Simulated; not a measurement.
# SbCs2F6Bi, a composed functional: a self-consistent calculation at fixed positions

Program: an electronic-structure code (development build), plane waves with its own PAW datasets. The cell is a known structure type with other elements put in, at an estimated volume. It was generated, and needn't be a real material.

## Input

Lengths are in Å, energies in eV and positions fractional. Keys for the starting density, mixing and convergence are left out.

```yaml
crystal:
  lattice:
    - [0.0, 4.822187, 4.822187]
    - [4.822187, 0.0, 4.822187]
    - [4.822187, 4.822187, 0.0]
  atoms:
    - { symbol: Sb, position: [0.5, 0.5, 0.5] }
    - { symbol: Cs, position: [0.25, 0.25, 0.25] }
    - { symbol: Cs, position: [0.75, 0.75, 0.75] }
    - { symbol: F, position: [0.77, 0.23, 0.23] }
    - { symbol: F, position: [0.23, 0.77, 0.23] }
    - { symbol: F, position: [0.23, 0.77, 0.77] }
    - { symbol: F, position: [0.77, 0.23, 0.77] }
    - { symbol: F, position: [0.23, 0.23, 0.77] }
    - { symbol: F, position: [0.77, 0.77, 0.23] }
    - { symbol: Bi, position: [0.0, 0.0, 0.0] }
kpoints:
  mp_grid: { grid: [3, 3, 3], shift: [0.0, 0.0, 0.0] }
magnetization:
  spin_polarized: false
scf:
  occupations: { method: tetrahedron }
  lower_state_search: "off"
hamiltonian:
  pseudopotentials: { kind: paw }
  xc: { exchange: pbe, correlation: pbe }
basis:
  ecutwfc: 420
```

## Result

- Free energy: -35076.5672 eV per cell, -3507.6567 eV per atom (its zero depends on the PAW datasets)
- Valence electrons: 90
- k-points at the start of the run: 4
- Spin: not polarised

Electrons near each atom are the smooth valence density's integral over a sphere (radii in Å: Sb 1.40, Cs 1.40, F 0.96, Bi 1.40). The spheres may overlap, only waves up to 11 Å⁻¹ are summed, and the values aren't ionic charges.

| Atom | Electrons |
|---|---|
| Sb 1 | 12.76 |
| Cs 2 | 6.68 |
| Cs 3 | 6.68 |
| F 4 | 6.67 |
| F 5 | 6.67 |
| F 6 | 6.67 |
| F 7 | 6.67 |
| F 8 | 6.67 |
| F 9 | 6.67 |
| Bi 10 | 12.77 |

Long-wave Fourier components of the smooth valence density, as its integral over the cell times exp(-iG·r), in electrons:

| h k l | d, Å | Re | Im |
|---|---|---|---|
| 0 0 1 | 5.568 | 4.43 | 0.00 |
| 0 1 0 | 5.568 | 4.43 | 0.00 |
| 1 0 0 | 5.568 | 4.43 | 0.00 |
| 1 1 1 | 5.568 | 4.43 | 0.00 |
| 0 1 1 | 4.822 | 25.0 | 0.00 |
| 1 0 1 | 4.822 | 25.0 | 0.00 |
| 1 1 0 | 4.822 | 25.0 | 0.00 |
| 1 2 1 | 3.410 | 15.1 | 0.00 |
| 2 1 1 | 3.410 | 15.1 | 0.00 |
| 0 1 -1 | 3.410 | 15.1 | 0.00 |
| 1 0 -1 | 3.410 | 15.1 | 0.00 |
| 1 1 2 | 3.410 | 15.1 | 0.00 |
| 1 -1 0 | 3.410 | 15.1 | 0.00 |
| 1 1 -1 | 2.908 | -2.25 | 0.00 |

This state isn't known to be the ground state.
